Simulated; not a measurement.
# O4Er2H2, r2SCAN: a self-consistent calculation at fixed positions

Program: an electronic-structure code (development build), plane waves with its own PAW datasets. The cell is a known structure type with other elements put in, at an estimated volume. It was generated, and needn't be a real material.

## Input

Lengths are in Å, energies in eV and positions fractional. Keys for the starting density, mixing and convergence are left out.

```yaml
crystal:
  lattice:
    - [5.8684094, 0.0, 0.0]
    - [0.0, 3.57902932, 0.0]
    - [-1.41091768, 0.0, 4.02893787]
  atoms:
    - { symbol: O, position: [0.571, 0.75, 0.755], spin: 0.0 }
    - { symbol: O, position: [0.429, 0.25, 0.245], spin: 0.0 }
    - { symbol: Er, position: [0.1918, 0.75, 0.331], spin: 3.0 }
    - { symbol: Er, position: [0.8082, 0.25, 0.669], spin: -3.0 }
    - { symbol: O, position: [0.058, 0.75, 0.771], spin: 0.0 }
    - { symbol: O, position: [0.942, 0.25, 0.229], spin: 0.0 }
    - { symbol: H, position: [0.582, 0.75, 0.988], spin: 0.0 }
    - { symbol: H, position: [0.418, 0.25, 0.012], spin: 0.0 }
kpoints:
  mp_grid: { grid: [3, 5, 5], shift: [0.5, 0.0, 0.5] }
magnetization:
  spin_polarized: true
scf:
  occupations: { method: fermi_dirac, width: 0.0251 }
hamiltonian:
  pseudopotentials: { kind: paw }
  xc: r2scan
basis:
  ecutwfc: 500
```

## Result

- Free energy: -26517.6281 eV per cell, -3314.7035 eV per atom (its zero depends on the PAW datasets)
- Energy extrapolated to zero smearing: -26517.6281 eV per cell
- Valence electrons: 70
- k-points at the start of the run: 24
- Spin: collinear
- Total spin moment of the cell: about 0.0 μB

Electrons near each atom are the smooth valence density's integral over a sphere (radii in Å: O 0.95, Er 1.40, H 0.66). The spheres may overlap, only waves up to 11 Å⁻¹ are summed, and the values aren't ionic charges. The spin moments are the program's own, from other spheres that don't overlap.

| Atom | Electrons | Spin moment, μB |
|---|---|---|
| O 1 | 5.91 | 0.00 |
| O 2 | 5.91 | 0.00 |
| Er 3 | 20.00 | 2.96 |
| Er 4 | 19.99 | -2.96 |
| O 5 | 5.78 | 0.00 |
| O 6 | 5.78 | 0.00 |
| H 7 | 1.04 | 0.00 |
| H 8 | 1.04 | 0.00 |

Long-wave Fourier components of the smooth valence density, as its integral over the cell times exp(-iG·r), in electrons:

| h k l | d, Å | Re | Im |
|---|---|---|---|
| 1 0 0 | 5.539 | 12.6 | 0.00 |
| 0 0 1 | 4.029 | -13.4 | 0.00 |
| 1 0 -1 | 3.935 | 22.1 | 0.00 |
| 1 1 0 | 3.006 | 25.9 | 0.00 |
| 1 -1 0 | 3.006 | -25.9 | 0.00 |
| 1 0 1 | 2.842 | -28.3 | 0.00 |
| 2 0 0 | 2.769 | -7.93 | 0.00 |
| 2 0 -1 | 2.745 | 14.6 | 0.00 |
| 0 1 1 | 2.676 | 6.21 | 0.00 |
| 0 1 -1 | 2.676 | -6.21 | 0.00 |
| 1 1 -1 | 2.648 | -20.3 | 0.00 |
| 1 -1 -1 | 2.648 | 20.3 | 0.00 |
| 1 1 1 | 2.226 | -3.55 | 0.00 |
| 1 -1 1 | 2.226 | 3.55 | 0.00 |

This state isn't known to be the ground state. An open f shell has many self-consistent states, and a run often ends in a higher one.
